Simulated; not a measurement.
# Nd2Cu2O2S2Mn2Pd4Sb2, PBE: a self-consistent calculation at fixed positions

Program: an electronic-structure code (development build), plane waves with its own PAW datasets. The cell is a stack of two films. It was generated, and needn't be a real material.

## Input

Lengths are in Å, energies in eV and positions fractional. Keys for the starting density, mixing and convergence are left out.

```yaml
crystal:
  lattice:
    - [7.452139, -0.043527, -0.01314]
    - [0.024795, -4.21527, -0.051995]
    - [-0.01672, 0.11614, 9.264643]
  atoms:
    - { symbol: Nd, position: [0.185618, 0.136031, 0.334732] }
    - { symbol: Nd, position: [0.861559, 0.647108, 0.120259] }
    - { symbol: Cu, position: [0.538364, 0.57486, 0.299581] }
    - { symbol: Cu, position: [0.521977, 0.101504, 0.110927] }
    - { symbol: O, position: [0.990529, 0.629596, 0.324893] }
    - { symbol: O, position: [0.058286, 0.066735, 0.11985] }
    - { symbol: S, position: [0.664568, 0.074974, 0.31431] }
    - { symbol: S, position: [0.3531, 0.591647, 0.133578] }
    - { symbol: Mn, position: [0.02579, 0.583836, 0.606838] }
    - { symbol: Mn, position: [0.508033, 0.102387, 0.808796] }
    - { symbol: Pd, position: [0.276796, 0.105464, 0.600018] }
    - { symbol: Pd, position: [0.783182, 0.550365, 0.839408] }
    - { symbol: Pd, position: [0.775099, 0.061716, 0.593529] }
    - { symbol: Pd, position: [0.334463, 0.499871, 0.831685] }
    - { symbol: Sb, position: [0.495532, 0.556848, 0.566119] }
    - { symbol: Sb, position: [0.0003, 0.105188, 0.812083] }
kpoints:
  mp_grid: { grid: [3, 4, 2], shift: [0.5, 0.0, 0.0] }
magnetization:
  spin_polarized: false
scf:
  occupations: { method: fermi_dirac }
  lower_state_search: "off"
hamiltonian:
  pseudopotentials: { kind: paw }
  xc: pbe
basis:
  ecutwfc: 420
```

## Result

- Free energy: -79507.2013 eV per cell, -4969.2001 eV per atom (its zero depends on the PAW datasets)
- Energy extrapolated to zero smearing: -79506.4078 eV per cell
- Valence electrons: 222
- k-points at the start of the run: 14
- Spin: not polarised

Electrons near each atom are the smooth valence density's integral over a sphere (radii in Å: Nd 1.40, Cu 1.40, O 0.95, S 1.32, Mn 1.40, Pd 1.40, Sb 1.40). The spheres may overlap, only waves up to 11 Å⁻¹ are summed, and the values aren't ionic charges.

| Atom | Electrons |
|---|---|
| Nd 1 | 11.62 |
| Nd 2 | 11.67 |
| Cu 3 | 19.15 |
| Cu 4 | 18.66 |
| O 5 | 5.57 |
| O 6 | 5.56 |
| S 7 | 5.49 |
| S 8 | 5.48 |
| Mn 9 | 14.11 |
| Mn 10 | 14.60 |
| Pd 11 | 17.55 |
| Pd 12 | 17.36 |
| Pd 13 | 17.23 |
| Pd 14 | 17.37 |
| Sb 15 | 13.18 |
| Sb 16 | 13.17 |

Long-wave Fourier components of the smooth valence density, as its integral over the cell times exp(-iG·r), in electrons:

| h k l | d, Å | Re | Im |
|---|---|---|---|
| 0 0 1 | 9.262 | -9.71 | 22.5 |
| 1 0 0 | 7.452 | -22.9 | 3.57 |
| 1 0 -1 | 5.816 | -8.29 | -3.09 |
| 1 0 1 | 5.797 | -3.15 | 21.9 |
| 0 0 2 | 4.631 | -31.7 | -16.1 |
| 0 1 0 | 4.214 | -5.27 | -13.8 |
| 1 0 -2 | 3.939 | 5.31 | 2.66 |
| 1 0 2 | 3.928 | 7.59 | -3.53 |
| 0 1 -1 | 3.872 | -13.5 | -2.03 |
| 0 1 1 | 3.800 | 13.5 | -2.41 |
| 2 0 0 | 3.726 | 27.2 | 9.52 |
| 1 1 0 | 3.687 | -11.0 | 5.86 |
| 1 -1 0 | 3.650 | 18.9 | -13.6 |
| 2 0 -1 | 3.461 | 37.5 | 32.1 |

This state isn't known to be the ground state.
